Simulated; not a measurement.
# Bi2SbTe2S2, PBE: a self-consistent calculation at fixed positions

Program: an electronic-structure code (development build), plane waves with its own PAW datasets. The cell is a known structure type with other elements put in, at an estimated volume. It was generated, and needn't be a real material.

## Input

Lengths are in Å, energies in eV and positions fractional. Keys for the starting density, mixing and convergence are left out.

```yaml
crystal:
  lattice:
    - [2.156442, 3.735062, 0.0]
    - [-2.156442, 3.735062, 0.0]
    - [0.0, -2.490041, 13.60593]
  atoms:
    - { symbol: Bi, position: [0.58139, 0.58139, 0.74417] }
    - { symbol: Bi, position: [0.41861, 0.41861, 0.25583] }
    - { symbol: Sb, position: [0.0, 0.0, 0.0] }
    - { symbol: Te, position: [0.87066, 0.87066, 0.61198] }
    - { symbol: Te, position: [0.12934, 0.12934, 0.38802] }
    - { symbol: S, position: [0.29134, 0.29134, 0.87402] }
    - { symbol: S, position: [0.70866, 0.70866, 0.12598] }
kpoints:
  mp_grid: { grid: [5, 5, 2], shift: [0.5, 0.5, 0.5] }
magnetization:
  spin_polarized: false
scf:
  occupations: { method: fermi_dirac }
  lower_state_search: "off"
hamiltonian:
  pseudopotentials: { kind: paw }
  xc: pbe
basis:
  ecutwfc: 420
```

## Result

- Free energy: -47042.5976 eV per cell, -6720.3711 eV per atom (its zero depends on the PAW datasets)
- Energy extrapolated to zero smearing: -47042.5318 eV per cell
- Valence electrons: 89
- k-points at the start of the run: 15
- Spin: not polarised

Electrons near each atom are the smooth valence density's integral over a sphere (radii in Å: Bi 1.40, Sb 1.40, Te 1.40, S 1.32). The spheres may overlap, only waves up to 11 Å⁻¹ are summed, and the values aren't ionic charges.

| Atom | Electrons |
|---|---|
| Bi 1 | 12.65 |
| Bi 2 | 12.65 |
| Sb 3 | 12.72 |
| Te 4 | 14.03 |
| Te 5 | 14.03 |
| S 6 | 5.12 |
| S 7 | 5.12 |

Long-wave Fourier components of the smooth valence density, as its integral over the cell times exp(-iG·r), in electrons:

| h k l | d, Å | Re | Im |
|---|---|---|---|
| 0 0 1 | 13.606 | -2.11 | 0.00 |
| 0 0 2 | 6.803 | -8.04 | 0.00 |
| 0 0 3 | 4.535 | 20.4 | 0.00 |
| 1 1 -1 | 3.720 | 6.98 | 0.00 |
| 0 1 0 | 3.720 | 6.99 | 0.00 |
| 1 0 0 | 3.720 | 6.99 | 0.00 |
| 1 1 0 | 3.674 | 12.8 | 0.00 |
| 0 1 -1 | 3.674 | 12.8 | 0.00 |
| 1 0 -1 | 3.674 | 12.8 | 0.00 |
| 0 1 1 | 3.507 | -16.2 | 0.00 |
| 1 1 -2 | 3.507 | -16.2 | 0.00 |
| 1 0 1 | 3.507 | -16.2 | 0.00 |
| 0 0 4 | 3.401 | 1.11 | 0.00 |
| 0 1 -2 | 3.396 | 5.73 | 0.00 |

This state isn't known to be the ground state.
